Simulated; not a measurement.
# HgCrF4, a composed functional: a self-consistent calculation at fixed positions

Program: an electronic-structure code (development build), plane waves with its own PAW datasets. The cell is a known structure type with other elements put in, at an estimated volume. It was generated, and needn't be a real material.

## Input

Lengths are in Å, energies in eV and positions fractional. Keys for the starting density, mixing and convergence are left out.

```yaml
crystal:
  lattice:
    - [3.53060566, 0.0, 0.0]
    - [0.0, 3.53060566, 0.0]
    - [0.0, 0.0, 6.20526253]
  atoms:
    - { symbol: Hg, position: [0.5, 0.5, 0.5] }
    - { symbol: Cr, position: [0.0, 0.0, 0.0] }
    - { symbol: F, position: [0.5, 0.0, 0.0] }
    - { symbol: F, position: [0.0, 0.5, 0.0] }
    - { symbol: F, position: [0.0, 0.0, 0.2737] }
    - { symbol: F, position: [0.0, 0.0, 0.7263] }
kpoints:
  mp_grid: { grid: [5, 5, 3], shift: [0.5, 0.5, 0.5] }
magnetization:
  spin_polarized: false
scf:
  occupations: { method: cold, width: 0.0963 }
  lower_state_search: "off"
hamiltonian:
  pseudopotentials: { kind: paw }
  xc: { exchange: slater, correlation: none }
basis:
  ecutwfc: 420
```

## Result

- Free energy: -19665.3208 eV per cell, -3277.5535 eV per atom (its zero depends on the PAW datasets)
- Energy extrapolated to zero smearing: -19665.3156 eV per cell
- Valence electrons: 62
- k-points at the start of the run: 12
- Spin: not polarised

Electrons near each atom are the smooth valence density's integral over a sphere (radii in Å: Hg 1.40, Cr 1.40, F 0.96). The spheres may overlap, only waves up to 11 Å⁻¹ are summed, and the values aren't ionic charges.

| Atom | Electrons |
|---|---|
| Hg 1 | 18.39 |
| Cr 2 | 16.89 |
| F 3 | 6.81 |
| F 4 | 6.81 |
| F 5 | 6.71 |
| F 6 | 6.71 |

Long-wave Fourier components of the smooth valence density, as its integral over the cell times exp(-iG·r), in electrons:

| h k l | d, Å | Re | Im |
|---|---|---|---|
| 0 0 1 | 6.205 | 5.77 | 0.00 |
| 0 1 0 | 3.531 | 7.66 | 0.00 |
| 1 0 0 | 3.531 | 7.66 | 0.00 |
| 0 0 2 | 3.103 | 22.6 | 0.00 |
| 0 1 1 | 3.069 | 20.4 | 0.00 |
| 0 1 -1 | 3.069 | 20.4 | 0.00 |
| 1 0 1 | 3.069 | 20.4 | 0.00 |
| 1 0 -1 | 3.069 | 20.4 | 0.00 |
| 1 1 0 | 2.497 | 18.5 | 0.00 |
| 1 -1 0 | 2.497 | 18.5 | 0.00 |
| 0 1 2 | 2.331 | -10.8 | 0.00 |
| 0 1 -2 | 2.331 | -10.8 | 0.00 |
| 1 0 2 | 2.331 | -10.8 | 0.00 |
| 1 0 -2 | 2.331 | -10.8 | 0.00 |

This state isn't known to be the ground state.
